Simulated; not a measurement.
# Ga3LaPd2, a composed functional: a self-consistent calculation at fixed positions

Program: an electronic-structure code (development build), plane waves with its own PAW datasets. The cell matches entry 1527127 of the Crystallography Open Database, at 1.023 times its volume per atom.

## Input

Lengths are in Å, energies in eV and positions fractional. Keys for the starting density, mixing and convergence are left out.

```yaml
crystal:
  lattice:
    - [5.485681, 0.0, 0.0]
    - [-2.742841, 4.750741, 0.0]
    - [0.0, 0.0, 4.30866]
  atoms:
    - { symbol: Ga, position: [0.5, 0.0, 0.5] }
    - { symbol: Ga, position: [0.5, 0.5, 0.5] }
    - { symbol: Ga, position: [0.0, 0.5, 0.5] }
    - { symbol: La, position: [0.0, 0.0, 0.0] }
    - { symbol: Pd, position: [0.3333, 0.6667, 0.0] }
    - { symbol: Pd, position: [0.6666, 0.3333, 0.0] }
kpoints:
  mp_grid: { grid: [2, 2, 3], shift: [0, 0, 0] }
magnetization:
  spin_polarized: false
scf:
  occupations: { method: fermi_dirac }
hamiltonian:
  pseudopotentials: { kind: paw }
  xc:
    exchange: pbe
    correlation: pbe
    exx: [{ coeff: 0.249, omega: 0.582 }, { coeff: 0.039 }]
basis:
  ecutwfc: 420
```

## Result

The hybrid ran on the mesh above. Its free energy and density were then corrected to a 4×4×4 mesh, by adding the change that a PBE run showed between the two meshes.

- Free energy: -31559.9824 eV per cell, -5259.9971 eV per atom (its zero depends on the PAW datasets)
- Valence electrons: 86
- k-points at the start of the run: 6
- Spin: not polarised

Electrons near each atom are the smooth valence density's integral over a sphere (radii in Å: Ga 1.40, La 1.40, Pd 1.40). The spheres may overlap, only waves up to 11 Å⁻¹ are summed, and the values aren't ionic charges.

| Atom | Electrons |
|---|---|
| Ga 1 | 12.11 |
| Ga 2 | 12.11 |
| Ga 3 | 12.11 |
| La 4 | 8.10 |
| Pd 5 | 17.47 |
| Pd 6 | 17.47 |

Long-wave Fourier components of the smooth valence density, as its integral over the cell times exp(-iG·r), in electrons:

| h k l | d, Å | Re | Im |
|---|---|---|---|
| 0 1 0 | 4.751 | -19.1 | 0.00 |
| 1 0 0 | 4.751 | -19.1 | 0.00 |
| 1 -1 0 | 4.751 | -19.1 | 0.00 |
| 0 0 1 | 4.309 | 3.41 | 0.00 |
| 0 1 1 | 3.192 | 1.49 | 0.00 |
| 0 1 -1 | 3.192 | 1.49 | 0.00 |
| 1 0 1 | 3.192 | 1.48 | 0.00 |
| 1 0 -1 | 3.192 | 1.48 | 0.00 |
| 1 -1 1 | 3.192 | 1.48 | 0.00 |
| 1 -1 -1 | 3.192 | 1.48 | 0.00 |
| 1 -2 0 | 2.743 | 16.3 | 0.01 |
| 1 1 0 | 2.743 | 16.3 | 0.01 |
| 2 -1 0 | 2.743 | 16.3 | 0.01 |
| 0 2 0 | 2.375 | 16.6 | 0.00 |

This state isn't known to be the ground state.
